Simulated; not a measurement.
# N4Tb4, PBE: a self-consistent calculation at fixed positions

Program: an electronic-structure code (development build), plane waves with its own PAW datasets. The cell is disordered. It was generated, and needn't be a real material.

## Input

Lengths are in Å, energies in eV and positions fractional. Keys for the starting density, mixing and convergence are left out.

```yaml
crystal:
  lattice:
    - [4.884244, 0.099382, 0.702489]
    - [-0.257728, 4.898143, -0.896482]
    - [-1.019855, 0.753401, 5.237666]
  atoms:
    - { symbol: "N", position: [0.156322, 0.568136, 0.975338] }
    - { symbol: "N", position: [0.594005, 0.659418, 0.469922] }
    - { symbol: "N", position: [0.584427, 0.620465, 0.010914] }
    - { symbol: "N", position: [0.886959, 0.830398, 0.690543] }
    - { symbol: Tb, position: [0.948339, 0.869271, 0.244834] }
    - { symbol: Tb, position: [0.365078, 0.932952, 0.752393] }
    - { symbol: Tb, position: [0.470579, 0.242686, 0.256313] }
    - { symbol: Tb, position: [0.994676, 0.381442, 0.583222] }
kpoints:
  mp_grid: { grid: [4, 4, 4], shift: [0.5, 0.0, 0.5] }
magnetization:
  spin_polarized: false
scf:
  occupations: { method: fermi_dirac }
  lower_state_search: "off"
hamiltonian:
  pseudopotentials: { kind: paw }
  xc: pbe
basis:
  ecutwfc: 420
```

## Result

- Free energy: -41289.3096 eV per cell, -5161.1637 eV per atom (its zero depends on the PAW datasets)
- Energy extrapolated to zero smearing: -41288.0350 eV per cell
- Valence electrons: 96
- k-points at the start of the run: 32
- Spin: not polarised

Electrons near each atom are the smooth valence density's integral over a sphere (radii in Å: N 1.02, Tb 1.40). The spheres may overlap, only waves up to 11 Å⁻¹ are summed, and the values aren't ionic charges.

| Atom | Electrons |
|---|---|
| N 1 | 4.57 |
| N 2 | 4.62 |
| N 3 | 4.51 |
| N 4 | 4.61 |
| Tb 5 | 17.15 |
| Tb 6 | 17.13 |
| Tb 7 | 17.14 |
| Tb 8 | 17.10 |

Long-wave Fourier components of the smooth valence density, as its integral over the cell times exp(-iG·r), in electrons:

| h k l | d, Å | Re | Im |
|---|---|---|---|
| 0 0 1 | 5.381 | -10.8 | -4.22 |
| 0 1 0 | 4.976 | 6.49 | 4.20 |
| 1 0 0 | 4.922 | 3.04 | -5.06 |
| 1 0 -1 | 3.721 | -20.4 | -6.83 |
| 0 1 -1 | 3.710 | 11.1 | 9.35 |
| 1 -1 0 | 3.606 | -0.90 | -13.2 |
| 0 1 1 | 3.599 | -3.30 | 7.94 |
| 1 0 1 | 3.548 | 0.42 | -2.26 |
| 1 1 0 | 3.401 | -10.9 | 2.82 |
| 1 -1 -1 | 3.014 | 19.0 | 20.5 |
| 1 -1 1 | 2.978 | -11.0 | -29.8 |
| 1 1 -1 | 2.948 | -24.3 | 19.3 |
| 1 1 1 | 2.808 | 38.6 | -1.34 |
| 0 0 2 | 2.690 | -20.0 | -9.09 |

This state isn't known to be the ground state.
